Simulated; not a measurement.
# SeO2Yb2, PBE: a self-consistent calculation at fixed positions

Program: an electronic-structure code (development build), plane waves with its own PAW datasets. The cell is strained, with displaced atoms. It was generated, and needn't be a real material.

## Input

Lengths are in Å, energies in eV and positions fractional. Keys for the starting density, mixing and convergence are left out.

```yaml
crystal:
  lattice:
    - [1.7843, 3.212967, -0.059652]
    - [-1.890001, 3.273993, 0.004311]
    - [-0.113896, -0.056893, 6.669471]
  atoms:
    - { symbol: Se, position: [0.970214, 0.999461, 0.999852] }
    - { symbol: O, position: [0.346523, 0.327068, 0.617132] }
    - { symbol: O, position: [0.713764, 0.621995, 0.378838] }
    - { symbol: Yb, position: [0.352088, 0.332838, 0.311286] }
    - { symbol: Yb, position: [0.655226, 0.630393, 0.700392] }
kpoints:
  mp_grid: { grid: [6, 6, 3], shift: [0.0, 0.5, 0.0] }
magnetization:
  spin_polarized: false
scf:
  occupations: { method: fermi_dirac }
  lower_state_search: "off"
hamiltonian:
  pseudopotentials: { kind: paw }
  xc: pbe
basis:
  ecutwfc: 420
```

## Result

- Free energy: -34201.0947 eV per cell, -6840.2189 eV per atom (its zero depends on the PAW datasets)
- Energy extrapolated to zero smearing: -34200.8925 eV per cell
- Valence electrons: 76
- k-points at the start of the run: 54
- Spin: not polarised

Electrons near each atom are the smooth valence density's integral over a sphere (radii in Å: Se 1.40, O 0.95, Yb 1.40). The spheres may overlap, only waves up to 11 Å⁻¹ are summed, and the values aren't ionic charges.

| Atom | Electrons |
|---|---|
| Se 1 | 15.11 |
| O 2 | 5.81 |
| O 3 | 5.79 |
| Yb 4 | 22.45 |
| Yb 5 | 22.34 |

Long-wave Fourier components of the smooth valence density, as its integral over the cell times exp(-iG·r), in electrons:

| h k l | d, Å | Re | Im |
|---|---|---|---|
| 0 0 1 | 6.666 | -8.51 | 0.45 |
| 0 0 2 | 3.333 | -14.2 | 2.01 |
| 1 1 0 | 3.242 | -4.06 | 1.33 |
| 0 1 0 | 3.241 | -14.5 | -3.23 |
| 1 0 0 | 3.150 | -12.3 | 3.30 |
| 0 1 1 | 2.940 | 1.66 | 0.16 |
| 1 1 -1 | 2.936 | -6.09 | -1.62 |
| 1 1 1 | 2.895 | 40.4 | 3.85 |
| 1 0 -1 | 2.891 | 38.6 | 2.96 |
| 0 1 -1 | 2.890 | 40.2 | 4.55 |
| 1 0 1 | 2.806 | 0.34 | 1.60 |
| 0 1 2 | 2.349 | 29.6 | 0.02 |
| 1 1 -2 | 2.345 | 25.1 | 5.91 |
| 1 0 -2 | 2.335 | 13.0 | 0.12 |

This state isn't known to be the ground state.
